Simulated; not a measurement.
# Na2H6GeO6, PBE: a self-consistent calculation at fixed positions

Program: an electronic-structure code (development build), plane waves with its own PAW datasets. The cell is a known structure type with other elements put in, at an estimated volume. It was generated, and needn't be a real material.

## Input

Lengths are in Å, energies in eV and positions fractional. Keys for the starting density, mixing and convergence are left out.

```yaml
crystal:
  lattice:
    - [2.917286, 1.6843, 4.637783]
    - [-2.917286, 1.6843, 4.637783]
    - [0.0, -3.36859, 4.637783]
  atoms:
    - { symbol: Na, position: [0.3322, 0.3322, 0.3322] }
    - { symbol: Na, position: [0.6678, 0.6678, 0.6678] }
    - { symbol: H, position: [0.410708, 0.174656, 0.858802] }
    - { symbol: H, position: [0.858802, 0.410708, 0.174656] }
    - { symbol: H, position: [0.174656, 0.858802, 0.410708] }
    - { symbol: H, position: [0.589292, 0.825344, 0.141198] }
    - { symbol: H, position: [0.141198, 0.589292, 0.825344] }
    - { symbol: H, position: [0.825344, 0.141198, 0.589292] }
    - { symbol: Ge, position: [0.0, 0.0, 0.0] }
    - { symbol: O, position: [0.3692, 0.0837, 0.7886] }
    - { symbol: O, position: [0.7886, 0.3692, 0.0837] }
    - { symbol: O, position: [0.0837, 0.7886, 0.3692] }
    - { symbol: O, position: [0.6308, 0.9163, 0.2114] }
    - { symbol: O, position: [0.2114, 0.6308, 0.9163] }
    - { symbol: O, position: [0.9163, 0.2114, 0.6308] }
kpoints:
  mp_grid: { grid: [4, 4, 4], shift: [0.0, 0.0, 0.0] }
magnetization:
  spin_polarized: false
scf:
  occupations: { method: methfessel_paxton, width: 0.0145 }
  lower_state_search: "off"
hamiltonian:
  pseudopotentials: { kind: paw }
  xc: pbe
basis:
  ecutwfc: 420
```

## Result

- Free energy: -10771.5771 eV per cell, -718.1051 eV per atom (its zero depends on the PAW datasets)
- Energy extrapolated to zero smearing: -10771.5771 eV per cell
- Valence electrons: 74
- k-points at the start of the run: 14
- Spin: not polarised

Electrons near each atom are the smooth valence density's integral over a sphere (radii in Å: Na 1.40, H 0.66, Ge 1.40, O 0.95). The spheres may overlap, only waves up to 11 Å⁻¹ are summed, and the values aren't ionic charges.

| Atom | Electrons |
|---|---|
| Na 1 | 8.44 |
| Na 2 | 8.44 |
| H 3 | 1.10 |
| H 4 | 1.10 |
| H 5 | 1.10 |
| H 6 | 1.10 |
| H 7 | 1.10 |
| H 8 | 1.10 |
| Ge 9 | 13.28 |
| O 10 | 5.85 |
| O 11 | 5.85 |
| O 12 | 5.85 |
| O 13 | 5.85 |
| O 14 | 5.85 |
| O 15 | 5.85 |

Long-wave Fourier components of the smooth valence density, as its integral over the cell times exp(-iG·r), in electrons:

| h k l | d, Å | Re | Im |
|---|---|---|---|
| 0 0 1 | 4.749 | 8.78 | 0.00 |
| 0 1 0 | 4.749 | 8.78 | 0.00 |
| 1 0 0 | 4.749 | 8.78 | 0.00 |
| 1 1 1 | 4.638 | 24.7 | 0.00 |
| 0 1 1 | 4.088 | 6.21 | 0.00 |
| 1 0 1 | 4.088 | 6.21 | 0.00 |
| 1 1 0 | 4.088 | 6.21 | 0.00 |
| 0 1 -1 | 2.917 | 9.05 | 0.00 |
| 1 0 -1 | 2.917 | 9.05 | 0.00 |
| 1 -1 0 | 2.917 | 9.05 | 0.00 |
| 1 1 2 | 2.865 | 0.33 | 0.00 |
| 1 2 1 | 2.865 | 0.33 | 0.00 |
| 2 1 1 | 2.865 | 0.33 | 0.00 |
| 1 1 -1 | 2.486 | -2.50 | 0.00 |

This state isn't known to be the ground state.
